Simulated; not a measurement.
# Nd2O2, r2SCAN +U: a self-consistent calculation at fixed positions

Program: an electronic-structure code (development build), plane waves with its own PAW datasets. The cell is a known structure type with other elements put in, at an estimated volume. It was generated, and needn't be a real material.

## Input

Lengths are in Å, energies in eV and positions fractional. Keys for the starting density, mixing and convergence are left out.

```yaml
crystal:
  lattice:
    - [5.23482756, 2.61741378, 2.61741378]
    - [2.61741378, 5.23482756, 2.61741378]
    - [2.61741378, 2.61741378, 5.23482756]
  atoms:
    - { symbol: Nd, position: [0.0, 0.0, 0.0], spin: 4.0 }
    - { symbol: Nd, position: [0.5, 0.5, 0.5], spin: 4.0 }
    - { symbol: O, position: [0.25, 0.25, 0.25] }
    - { symbol: O, position: [0.75, 0.75, 0.75] }
kpoints:
  mp_grid: { grid: [6, 6, 6], shift: [0.0, 0.0, 0.0] }
magnetization:
  spin_polarized: true
scf:
  occupations: { method: fermi_dirac, width: 0.0427 }
hamiltonian:
  pseudopotentials: { kind: paw }
  xc: r2scan
  hubbard:
    projectors: all-electron-ortho-atomic
    sites: [{ species: Nd, l: f, u_eff: 2.14 }]
basis:
  ecutwfc: 500
```

## Result

- Free energy: -15833.9574 eV per cell, -3958.4893 eV per atom (its zero depends on the PAW datasets)
- Energy extrapolated to zero smearing: -15833.9446 eV per cell
- Valence electrons: 40
- k-points at the start of the run: 112 (the crystal's symmetry wasn't imposed)
- Spin: collinear
- Total spin moment of the cell: about 7.3 μB

Electrons near each atom are the smooth valence density's integral over a sphere (radii in Å: Nd 1.40, O 0.95). The spheres may overlap, only waves up to 11 Å⁻¹ are summed, and the values aren't ionic charges. The spin moments are the program's own, from other spheres that don't overlap.

| Atom | Electrons | Spin moment, μB |
|---|---|---|
| Nd 1 | 11.60 | 3.40 |
| Nd 2 | 11.60 | 3.40 |
| O 3 | 5.63 | -0.05 |
| O 4 | 5.63 | -0.05 |

Long-wave Fourier components of the smooth valence density, as its integral over the cell times exp(-iG·r), in electrons:

| h k l | d, Å | Re | Im |
|---|---|---|---|
| 0 1 1 | 3.022 | 4.28 | 0.00 |
| 1 0 1 | 3.022 | 4.28 | 0.00 |
| 1 1 0 | 3.022 | 4.28 | 0.00 |
| 2 2 2 | 3.022 | 4.29 | 0.00 |
| 1 1 2 | 2.617 | 19.3 | 0.00 |
| 1 2 1 | 2.617 | 19.3 | 0.00 |
| 2 1 1 | 2.617 | 19.3 | 0.00 |
| 3 2 3 | 1.851 | 10.5 | 0.00 |
| 3 3 2 | 1.851 | 10.5 | 0.00 |
| 0 1 -1 | 1.851 | 10.5 | 0.00 |
| 1 0 -1 | 1.851 | 10.5 | 0.00 |
| 1 -1 0 | 1.851 | 10.5 | 0.00 |
| 2 3 3 | 1.851 | 10.5 | 0.00 |
| 3 2 1 | 1.578 | -1.05 | 0.00 |

This state isn't known to be the ground state. An open f shell has many self-consistent states, and a run often ends in a higher one.
